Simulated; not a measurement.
# Lu2Cu4, PBE: a self-consistent calculation at fixed positions

Program: an electronic-structure code (development build), plane waves with its own PAW datasets. The cell is a known structure type with other elements put in, at an estimated volume. It was generated, and needn't be a real material.

## Input

Lengths are in Å, energies in eV and positions fractional. Keys for the starting density, mixing and convergence are left out.

```yaml
crystal:
  lattice:
    - [-2.134061, 3.37062, 3.624912]
    - [4.268122, 0.0, 0.0]
    - [2.134061, 3.37062, -3.624912]
  atoms:
    - { symbol: Lu, position: [0.794, 0.544, 0.706] }
    - { symbol: Lu, position: [0.206, 0.456, 0.294] }
    - { symbol: Cu, position: [0.218, 0.162, 0.894] }
    - { symbol: Cu, position: [0.606, 0.162, 0.282] }
    - { symbol: Cu, position: [0.782, 0.838, 0.106] }
    - { symbol: Cu, position: [0.394, 0.838, 0.718] }
kpoints:
  mp_grid: { grid: [4, 5, 4], shift: [0.0, 0.5, 0.0] }
magnetization:
  spin_polarized: false
scf:
  occupations: { method: fermi_dirac }
  lower_state_search: "off"
hamiltonian:
  pseudopotentials: { kind: paw }
  xc: pbe
basis:
  ecutwfc: 420
```

## Result

- Free energy: -55967.2088 eV per cell, -9327.8681 eV per atom (its zero depends on the PAW datasets)
- Energy extrapolated to zero smearing: -55967.1457 eV per cell
- Valence electrons: 126
- k-points at the start of the run: 27
- Spin: not polarised

Electrons near each atom are the smooth valence density's integral over a sphere (radii in Å: Lu 1.40, Cu 1.40). The spheres may overlap, only waves up to 11 Å⁻¹ are summed, and the values aren't ionic charges.

| Atom | Electrons |
|---|---|
| Lu 1 | 22.81 |
| Lu 2 | 22.81 |
| Cu 3 | 18.69 |
| Cu 4 | 18.69 |
| Cu 5 | 18.69 |
| Cu 6 | 18.69 |

Long-wave Fourier components of the smooth valence density, as its integral over the cell times exp(-iG·r), in electrons:

| h k l | d, Å | Re | Im |
|---|---|---|---|
| 0 0 1 | 4.937 | 8.46 | 0.00 |
| 1 0 0 | 4.937 | -8.46 | 0.00 |
| 0 1 0 | 3.678 | -3.45 | 0.00 |
| 1 -1 -1 | 3.678 | -3.46 | 0.00 |
| 1 0 -1 | 3.625 | 4.05 | 0.00 |
| 1 0 1 | 3.371 | 10.2 | 0.00 |
| 0 1 -1 | 2.557 | 32.7 | 0.00 |
| 1 1 0 | 2.557 | -32.7 | 0.00 |
| 1 -1 -2 | 2.557 | 32.7 | 0.00 |
| 2 -1 -1 | 2.557 | -32.7 | 0.00 |
| 0 1 2 | 2.485 | 50.3 | 0.00 |
| 1 1 1 | 2.485 | 50.3 | 0.00 |
| 1 -1 1 | 2.485 | 50.3 | 0.00 |
| 2 -1 0 | 2.485 | 50.3 | 0.00 |

This state isn't known to be the ground state.
